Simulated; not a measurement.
# ClPt, PBE0: a self-consistent calculation at fixed positions

Program: an electronic-structure code (development build), plane waves with its own PAW datasets. The cell is a known structure type with other elements put in, at an estimated volume. It was generated, and needn't be a real material.

## Input

Lengths are in Å, energies in eV and positions fractional. Keys for the starting density, mixing and convergence are left out.

```yaml
crystal:
  lattice:
    - [3.398643, 0.0, 0.0]
    - [0.0, 3.398643, 0.0]
    - [0.0, 0.0, 3.398643]
  atoms:
    - { symbol: Cl, position: [0.5, 0.5, 0.5] }
    - { symbol: Pt, position: [0.0, 0.0, 0.0] }
kpoints:
  mp_grid: { grid: [3, 3, 3], shift: [0, 0, 0] }
magnetization:
  spin_polarized: false
scf:
  occupations: { method: fermi_dirac }
hamiltonian:
  pseudopotentials: { kind: paw }
  xc: pbe0
basis:
  ecutwfc: 420
```

## Result

The hybrid ran on the mesh above. Its free energy and density were then corrected to a 5×5×5 mesh, by adding the change that a PBE run showed between the two meshes.

- Free energy: -13600.3771 eV per cell, -6800.1885 eV per atom (its zero depends on the PAW datasets)
- Valence electrons: 25
- k-points at the start of the run: 4
- Spin: not polarised

Electrons near each atom are the smooth valence density's integral over a sphere (radii in Å: Cl 1.28, Pt 1.40). The spheres may overlap, only waves up to 11 Å⁻¹ are summed, and the values aren't ionic charges.

| Atom | Electrons |
|---|---|
| Cl 1 | 6.06 |
| Pt 2 | 16.52 |

Long-wave Fourier components of the smooth valence density, as its integral over the cell times exp(-iG·r), in electrons:

| h k l | d, Å | Re | Im |
|---|---|---|---|
| 0 0 1 | 3.399 | 8.02 | 0.00 |
| 0 1 0 | 3.399 | 8.02 | 0.00 |
| 1 0 0 | 3.399 | 8.02 | 0.00 |
| 0 1 1 | 2.403 | 10.8 | 0.00 |
| 0 1 -1 | 2.403 | 10.8 | 0.00 |
| 1 0 1 | 2.403 | 10.8 | 0.00 |
| 1 0 -1 | 2.403 | 10.8 | 0.00 |
| 1 1 0 | 2.403 | 10.8 | 0.00 |
| 1 -1 0 | 2.403 | 10.8 | 0.00 |
| 1 1 1 | 1.962 | 5.00 | 0.00 |
| 1 1 -1 | 1.962 | 5.00 | 0.00 |
| 1 -1 1 | 1.962 | 5.00 | 0.00 |
| 1 -1 -1 | 1.962 | 5.00 | 0.00 |
| 0 0 2 | 1.699 | 5.33 | 0.00 |

This state isn't known to be the ground state.
